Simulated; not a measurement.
# W2Te4, PBE with spin-orbit coupling: a self-consistent calculation at fixed positions

Program: an electronic-structure code (development build), plane waves with its own PAW datasets. The cell is a known structure type with other elements put in, then strained and with its atoms displaced. It was generated, and needn't be a real material.

## Input

Lengths are in Å, energies in eV and positions fractional. Keys for the starting density, mixing and convergence are left out.

```yaml
crystal:
  lattice:
    - [1.828717, 3.168943, -0.001749]
    - [-1.833369, 3.171629, 0.000193]
    - [-0.007634, -0.00353, 14.375938]
  atoms:
    - { symbol: W, position: [0.3196, 0.331675, 0.25316], spin: 1, spin_axis: [-0.00053, -0.00025, 1.0] }
    - { symbol: W, position: [0.675404, 0.682131, 0.741886], spin: 1, spin_axis: [-0.00053, -0.00025, 1.0] }
    - { symbol: Te, position: [0.339788, 0.366395, 0.62229] }
    - { symbol: Te, position: [0.643485, 0.678256, 0.124352] }
    - { symbol: Te, position: [0.299009, 0.343305, 0.876408] }
    - { symbol: Te, position: [0.667202, 0.67253, 0.385245] }
kpoints:
  mp_grid: { grid: [6, 6, 2], shift: [0.0, 0.5, 0.5] }
magnetization:
  noncollinear: true
  spin_orbit: true
scf:
  occupations: { method: cold, width: 0.0723 }
hamiltonian:
  pseudopotentials: { kind: paw_fr }
  xc: pbe
basis:
  ecutwfc: 420
```

## Result

- Free energy: -48749.4545 eV per cell, -8124.9091 eV per atom (its zero depends on the PAW datasets)
- Energy extrapolated to zero smearing: -48749.4545 eV per cell
- Valence electrons: 92
- k-points at the start of the run: 72
- Spin: spinor wavefunctions, with every site's spin moment under 0.01 μB

Electrons near each atom are the smooth valence density's integral over a sphere (radii in Å: W 1.40, Te 1.40). The spheres may overlap, only waves up to 11 Å⁻¹ are summed, and the values aren't ionic charges.

| Atom | Electrons |
|---|---|
| W 1 | 12.18 |
| W 2 | 12.26 |
| Te 3 | 14.24 |
| Te 4 | 14.15 |
| Te 5 | 14.11 |
| Te 6 | 14.13 |

Long-wave Fourier components of the smooth valence density, as its integral over the cell times exp(-iG·r), in electrons:

| h k l | d, Å | Re | Im |
|---|---|---|---|
| 0 0 1 | 14.376 | -1.69 | 0.47 |
| 0 0 2 | 7.188 | -21.9 | -0.88 |
| 0 0 3 | 4.792 | 0.25 | -0.88 |
| 0 0 4 | 3.594 | -25.5 | 3.29 |
| 0 1 0 | 3.173 | -28.0 | 2.35 |
| 1 1 0 | 3.170 | -27.7 | 0.22 |
| 1 0 0 | 3.169 | -26.0 | -1.53 |
| 0 1 1 | 3.099 | 10.4 | -2.73 |
| 0 1 -1 | 3.098 | -7.41 | 0.69 |
| 1 1 -1 | 3.096 | 9.98 | -1.14 |
| 1 0 -1 | 3.096 | -8.14 | -3.34 |
| 1 1 1 | 3.096 | -12.4 | -1.22 |
| 1 0 1 | 3.094 | 10.6 | -0.29 |
| 0 1 2 | 2.904 | 7.28 | 1.45 |

This state isn't known to be the ground state.
